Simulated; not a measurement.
# NiCe7O16, PBE: a self-consistent calculation at fixed positions

Program: an electronic-structure code (development build), plane waves with its own PAW datasets. The cell is a crystal's, with a point defect. It was generated, and needn't be a real material.

## Input

Lengths are in Å, energies in eV and positions fractional. Keys for the starting density, mixing and convergence are left out.

```yaml
crystal:
  lattice:
    - [0.0, 5.47933082, 5.47933082]
    - [5.47933082, 0.0, 5.47933082]
    - [5.47933082, 5.47933082, 0.0]
  atoms:
    - { symbol: Ni, position: [0.0, 0.0, 0.0], spin: 2.0 }
    - { symbol: Ce, position: [0.0, 0.0, 0.5] }
    - { symbol: Ce, position: [0.0, 0.5, 0.0] }
    - { symbol: Ce, position: [0.0, 0.5, 0.5] }
    - { symbol: Ce, position: [0.5, 0.0, 0.0] }
    - { symbol: Ce, position: [0.5, 0.0, 0.5] }
    - { symbol: Ce, position: [0.5, 0.5, 0.0] }
    - { symbol: Ce, position: [0.5, 0.5, 0.5] }
    - { symbol: O, position: [0.125, 0.125, 0.125] }
    - { symbol: O, position: [0.125, 0.125, 0.625] }
    - { symbol: O, position: [0.125, 0.625, 0.125] }
    - { symbol: O, position: [0.125, 0.625, 0.625] }
    - { symbol: O, position: [0.625, 0.125, 0.125] }
    - { symbol: O, position: [0.625, 0.125, 0.625] }
    - { symbol: O, position: [0.625, 0.625, 0.125] }
    - { symbol: O, position: [0.625, 0.625, 0.625] }
    - { symbol: O, position: [0.375, 0.375, 0.375] }
    - { symbol: O, position: [0.375, 0.375, 0.875] }
    - { symbol: O, position: [0.375, 0.875, 0.375] }
    - { symbol: O, position: [0.375, 0.875, 0.875] }
    - { symbol: O, position: [0.875, 0.375, 0.375] }
    - { symbol: O, position: [0.875, 0.375, 0.875] }
    - { symbol: O, position: [0.875, 0.875, 0.375] }
    - { symbol: O, position: [0.875, 0.875, 0.875] }
kpoints:
  mp_grid: { grid: [3, 3, 3], shift: [0.0, 0.0, 0.0] }
magnetization:
  spin_polarized: true
scf:
  occupations: { method: fermi_dirac }
hamiltonian:
  pseudopotentials: { kind: paw }
  xc: pbe
basis:
  ecutwfc: 420
total_charge: -2
```

## Result

- Free energy: -60957.2408 eV per cell, -2539.8850 eV per atom (its zero depends on the PAW datasets)
- Energy extrapolated to zero smearing: -60957.1199 eV per cell
- Valence electrons: 200
- k-points at the start of the run: 4
- Spin: collinear
- Total spin moment of the cell: about 2.1 μB

Electrons near each atom are the smooth valence density's integral over a sphere (radii in Å: Ni 1.38, Ce 1.40, O 0.95). The spheres may overlap, only waves up to 11 Å⁻¹ are summed, and the values aren't ionic charges. The spin moments are the program's own, from other spheres that don't overlap.

| Atom | Electrons | Spin moment, μB |
|---|---|---|
| Ni 1 | 16.83 | 1.59 |
| Ce 2 | 9.46 | -0.01 |
| Ce 3 | 9.46 | -0.01 |
| Ce 4 | 9.46 | -0.01 |
| Ce 5 | 9.46 | -0.01 |
| Ce 6 | 9.46 | -0.01 |
| Ce 7 | 9.46 | -0.01 |
| Ce 8 | 9.48 | -0.01 |
| O 9 | 5.63 | 0.06 |
| O 10 | 5.63 | 0.06 |
| O 11 | 5.63 | 0.06 |
| O 12 | 5.70 | 0.00 |
| O 13 | 5.63 | 0.06 |
| O 14 | 5.70 | 0.00 |
| O 15 | 5.70 | 0.00 |
| O 16 | 5.70 | 0.00 |
| O 17 | 5.70 | 0.00 |
| O 18 | 5.70 | 0.00 |
| O 19 | 5.70 | 0.00 |
| O 20 | 5.63 | 0.06 |
| O 21 | 5.70 | 0.00 |
| O 22 | 5.63 | 0.06 |
| O 23 | 5.63 | 0.06 |
| O 24 | 5.63 | 0.06 |

Long-wave Fourier components of the smooth valence density, as its integral over the cell times exp(-iG·r), in electrons:

| h k l | d, Å | Re | Im |
|---|---|---|---|
| 1 1 1 | 6.327 | 7.33 | 0.00 |
| 0 0 1 | 6.327 | 7.33 | 0.00 |
| 0 1 0 | 6.327 | 7.33 | 0.00 |
| 1 0 0 | 6.327 | 7.33 | 0.00 |
| 0 1 1 | 5.479 | 7.57 | 0.00 |
| 1 0 1 | 5.479 | 7.57 | 0.00 |
| 1 1 0 | 5.479 | 7.57 | 0.00 |
| 1 1 2 | 3.874 | 8.33 | 0.00 |
| 1 2 1 | 3.874 | 8.33 | 0.00 |
| 1 -1 0 | 3.874 | 8.33 | 0.00 |
| 2 1 1 | 3.874 | 8.33 | 0.00 |
| 0 1 -1 | 3.874 | 8.33 | 0.00 |
| 1 0 -1 | 3.874 | 8.33 | 0.00 |
| 0 1 2 | 3.304 | 8.68 | 0.00 |

This state isn't known to be the ground state. An open f shell has many self-consistent states, and a run often ends in a higher one.
